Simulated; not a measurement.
# Zn2Br4, PBE with spin-orbit coupling: a self-consistent calculation at fixed positions

Program: an electronic-structure code (development build), plane waves with its own PAW datasets. The cell is strained, with displaced atoms. It was generated, and needn't be a real material.

## Input

Lengths are in Å, energies in eV and positions fractional. Keys for the starting density, mixing and convergence are left out.

```yaml
crystal:
  lattice:
    - [6.021105, 3.419002, -0.095205]
    - [-2.021616, 3.444257, 0.000566]
    - [1.930769, 1.096679, 6.239512]
  atoms:
    - { symbol: Zn, position: [0.995651, 0.024216, 0.000428] }
    - { symbol: Zn, position: [0.504559, 0.515279, 0.001056] }
    - { symbol: Br, position: [0.242131, 0.515851, 0.747806] }
    - { symbol: Br, position: [0.76152, 0.99714, 0.744471] }
    - { symbol: Br, position: [0.242807, 0.017643, 0.240233] }
    - { symbol: Br, position: [0.747023, 0.485057, 0.252247] }
kpoints:
  mp_grid: { grid: [3, 5, 3], shift: [0.0, 0.0, 0.0] }
magnetization:
  noncollinear: true
  spin_orbit: true
scf:
  occupations: { method: fermi_dirac }
hamiltonian:
  pseudopotentials: { kind: paw_fr }
  xc: pbe
basis:
  ecutwfc: 420
```

## Result

- Free energy: -17776.7537 eV per cell, -2962.7923 eV per atom (its zero depends on the PAW datasets)
- Energy extrapolated to zero smearing: -17776.7537 eV per cell
- Valence electrons: 52
- k-points at the start of the run: 23
- Spin: spinor wavefunctions, with every site's spin moment under 0.01 μB

Electrons near each atom are the smooth valence density's integral over a sphere (radii in Å: Zn 1.40, Br 1.40). The spheres may overlap, only waves up to 11 Å⁻¹ are summed, and the values aren't ionic charges.

| Atom | Electrons |
|---|---|
| Zn 1 | 10.80 |
| Zn 2 | 10.73 |
| Br 3 | 5.99 |
| Br 4 | 6.00 |
| Br 5 | 6.00 |
| Br 6 | 6.01 |

Long-wave Fourier components of the smooth valence density, as its integral over the cell times exp(-iG·r), in electrons:

| h k l | d, Å | Re | Im |
|---|---|---|---|
| 1 0 0 | 6.555 | 0.87 | 0.58 |
| 0 0 1 | 6.269 | 21.5 | -0.06 |
| 1 0 1 | 5.502 | 0.06 | 0.63 |
| 0 1 0 | 3.993 | -0.06 | -0.91 |
| 1 0 -1 | 3.941 | -0.02 | -0.31 |
| 1 -1 0 | 3.431 | 17.7 | 2.18 |
| 1 1 0 | 3.390 | 18.1 | -2.17 |
| 2 0 1 | 3.387 | 17.0 | -0.10 |
| 0 1 -1 | 3.368 | 1.25 | -0.59 |
| 0 1 1 | 3.368 | -0.98 | -0.46 |
| 2 0 0 | 3.277 | 4.20 | -0.30 |
| 1 0 2 | 3.267 | -0.83 | 0.49 |
| 1 -1 1 | 3.249 | 4.28 | 1.31 |
| 1 1 1 | 3.215 | 4.33 | -2.38 |

This state isn't known to be the ground state.
